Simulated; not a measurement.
# Se2Bi2Te, RPBE: a self-consistent calculation at fixed positions

Program: an electronic-structure code (development build), plane waves with its own PAW datasets. The cell is a crystal's, with a point defect. It was generated, and needn't be a real material.

## Input

Lengths are in Å, energies in eV and positions fractional. Keys for the starting density, mixing and convergence are left out.

```yaml
crystal:
  lattice:
    - [4.214337, 0.095277, 0.059635]
    - [-2.024656, 3.652672, -0.11545]
    - [-1.9412, 0.956213, 9.462194]
  atoms:
    - { symbol: Se, position: [0.356701, 0.576009, 0.198] }
    - { symbol: Bi, position: [0.579413, 0.341307, 0.818952] }
    - { symbol: Bi, position: [0.232924, 0.782839, 0.65439] }
    - { symbol: Se, position: [0.834925, 0.211546, 0.359398] }
    - { symbol: Te, position: [0.014025, 0.004409, 0.004694] }
kpoints:
  mp_grid: { grid: [5, 5, 2], shift: [0.0, 0.0, 0.5] }
magnetization:
  spin_polarized: false
scf:
  occupations: { method: fermi_dirac }
  lower_state_search: "off"
hamiltonian:
  pseudopotentials: { kind: paw }
  xc: rpbe
basis:
  ecutwfc: 420
```

## Result

- Free energy: -42761.3029 eV per cell, -8552.2606 eV per atom (its zero depends on the PAW datasets)
- Energy extrapolated to zero smearing: -42761.2781 eV per cell
- Valence electrons: 78
- k-points at the start of the run: 25
- Spin: not polarised

Electrons near each atom are the smooth valence density's integral over a sphere (radii in Å: Se 1.40, Bi 1.40, Te 1.40). The spheres may overlap, only waves up to 11 Å⁻¹ are summed, and the values aren't ionic charges.

| Atom | Electrons |
|---|---|
| Se 1 | 14.68 |
| Bi 2 | 13.01 |
| Bi 3 | 12.90 |
| Se 4 | 14.71 |
| Te 5 | 14.05 |

Long-wave Fourier components of the smooth valence density, as its integral over the cell times exp(-iG·r), in electrons:

| h k l | d, Å | Re | Im |
|---|---|---|---|
| 0 0 1 | 9.509 | 8.12 | -2.69 |
| 0 0 2 | 4.755 | -12.1 | 2.42 |
| 1 0 0 | 3.702 | 2.22 | -4.84 |
| 0 1 0 | 3.686 | -0.15 | -5.19 |
| 1 0 -1 | 3.608 | -2.33 | 1.25 |
| 1 -1 -1 | 3.538 | -6.12 | -1.90 |
| 0 1 1 | 3.535 | -1.93 | 4.91 |
| 1 -1 0 | 3.520 | -3.67 | 7.25 |
| 0 1 -1 | 3.347 | 6.23 | -3.78 |
| 1 0 1 | 3.310 | 2.86 | -7.68 |
| 0 0 3 | 3.170 | 10.4 | -0.35 |
| 1 -1 -2 | 3.143 | 9.13 | -2.61 |
| 1 0 -2 | 3.120 | 43.6 | 1.66 |
| 1 -1 1 | 3.107 | 45.6 | -6.06 |

This state isn't known to be the ground state.
